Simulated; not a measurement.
# HgPd, PBE: a self-consistent calculation at fixed positions

Program: an electronic-structure code (development build), plane waves with its own PAW datasets. The cell is strained, with displaced atoms. It was generated, and needn't be a real material.

## Input

Lengths are in Å, energies in eV and positions fractional. Keys for the starting density, mixing and convergence are left out.

```yaml
crystal:
  lattice:
    - [3.082758, 0.018704, -0.0192]
    - [0.018704, 3.106354, -0.045727]
    - [-0.023489, -0.055943, 3.767585]
  atoms:
    - { symbol: Hg, position: [0.001929, 0.966193, 0.031283] }
    - { symbol: Pd, position: [0.532659, 0.48966, 0.478888] }
kpoints:
  mp_grid: { grid: [6, 6, 5], shift: [0.0, 0.5, 0.5] }
magnetization:
  spin_polarized: false
scf:
  occupations: { method: cold, width: 0.0725 }
  lower_state_search: "off"
hamiltonian:
  pseudopotentials: { kind: paw }
  xc: pbe
basis:
  ecutwfc: 420
```

## Result

- Free energy: -20786.5186 eV per cell, -10393.2593 eV per atom (its zero depends on the PAW datasets)
- Energy extrapolated to zero smearing: -20786.5186 eV per cell
- Valence electrons: 38
- k-points at the start of the run: 90
- Spin: not polarised

Electrons near each atom are the smooth valence density's integral over a sphere (radii in Å: Hg 1.40, Pd 1.40). The spheres may overlap, only waves up to 11 Å⁻¹ are summed, and the values aren't ionic charges.

| Atom | Electrons |
|---|---|
| Hg 1 | 18.67 |
| Pd 2 | 17.23 |

Long-wave Fourier components of the smooth valence density, as its integral over the cell times exp(-iG·r), in electrons:

| h k l | d, Å | Re | Im |
|---|---|---|---|
| 0 0 1 | 3.766 | 0.90 | -4.66 |
| 0 1 0 | 3.105 | 0.60 | 1.93 |
| 1 0 0 | 3.082 | 1.10 | 2.28 |
| 0 1 -1 | 2.431 | 18.8 | 3.37 |
| 1 0 -1 | 2.400 | 18.7 | -1.30 |
| 1 0 1 | 2.371 | 18.9 | -2.70 |
| 0 1 1 | 2.362 | 18.8 | 1.98 |
| 1 1 0 | 2.201 | 17.2 | 0.59 |
| 1 -1 0 | 2.175 | 16.6 | -4.19 |
| 1 1 -1 | 1.925 | -0.02 | 4.71 |
| 1 -1 1 | 1.893 | -0.29 | -1.96 |
| 0 0 2 | 1.883 | 13.0 | -0.92 |
| 1 1 1 | 1.876 | 0.26 | 0.07 |
| 1 -1 -1 | 1.874 | 0.79 | 2.43 |

This state isn't known to be the ground state.
